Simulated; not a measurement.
# Nb2TeN2, PBE with spin-orbit coupling: a self-consistent calculation at fixed positions

Program: an electronic-structure code (development build), plane waves with its own PAW datasets. The cell is a known structure type with other elements put in, at an estimated volume. It was generated, and needn't be a real material.

## Input

Lengths are in Å, energies in eV and positions fractional. Keys for the starting density, mixing and convergence are left out.

```yaml
crystal:
  lattice:
    - [0.0, 3.721968, 0.0]
    - [3.721968, 0.0, 0.0]
    - [1.860984, 1.860984, -5.915837]
  atoms:
    - { symbol: Nb, position: [0.344, 0.344, 0.312], spin: 1, spin_axis: [0.28742, 0.28742, -0.91366] }
    - { symbol: Nb, position: [0.656, 0.656, 0.688], spin: 1, spin_axis: [0.28742, 0.28742, -0.91366] }
    - { symbol: Te, position: [0.0, 0.0, 0.0] }
    - { symbol: "N", position: [0.25, 0.75, 0.5] }
    - { symbol: "N", position: [0.75, 0.25, 0.5] }
kpoints:
  mp_grid: { grid: [5, 5, 3], shift: [0.5, 0.5, 0.5] }
magnetization:
  noncollinear: true
  spin_orbit: true
scf:
  occupations: { method: fermi_dirac }
hamiltonian:
  pseudopotentials: { kind: paw_fr }
  xc: pbe
basis:
  ecutwfc: 420
```

## Result

- Free energy: -16859.8621 eV per cell, -3371.9724 eV per atom (its zero depends on the PAW datasets)
- Energy extrapolated to zero smearing: -16859.8022 eV per cell
- Valence electrons: 52
- k-points at the start of the run: 24
- Spin: spinor wavefunctions, with every site's spin moment under 0.01 μB

Electrons near each atom are the smooth valence density's integral over a sphere (radii in Å: Nb 1.40, Te 1.40, N 1.02). The spheres may overlap, only waves up to 11 Å⁻¹ are summed, and the values aren't ionic charges.

| Atom | Electrons |
|---|---|
| Nb 1 | 11.30 |
| Nb 2 | 11.30 |
| Te 3 | 14.14 |
| N 4 | 4.92 |
| N 5 | 4.92 |

Long-wave Fourier components of the smooth valence density, as its integral over the cell times exp(-iG·r), in electrons:

| h k l | d, Å | Re | Im |
|---|---|---|---|
| 0 0 1 | 5.916 | -3.58 | 0.00 |
| 0 1 0 | 3.550 | 1.92 | 0.00 |
| 0 1 1 | 3.550 | 1.92 | 0.00 |
| 1 0 0 | 3.550 | 1.92 | 0.00 |
| 1 0 1 | 3.550 | 1.92 | 0.00 |
| 0 0 2 | 2.958 | 6.87 | 0.00 |
| 0 1 2 | 2.707 | 20.1 | 0.00 |
| 0 1 -1 | 2.707 | 20.1 | 0.00 |
| 1 0 2 | 2.707 | 20.1 | 0.00 |
| 1 0 -1 | 2.707 | 20.1 | 0.00 |
| 1 1 1 | 2.632 | 13.7 | 0.00 |
| 1 -1 0 | 2.632 | 13.7 | 0.00 |
| 1 1 0 | 2.405 | 9.17 | 0.00 |
| 1 -1 1 | 2.405 | 9.17 | 0.00 |

This state isn't known to be the ground state.
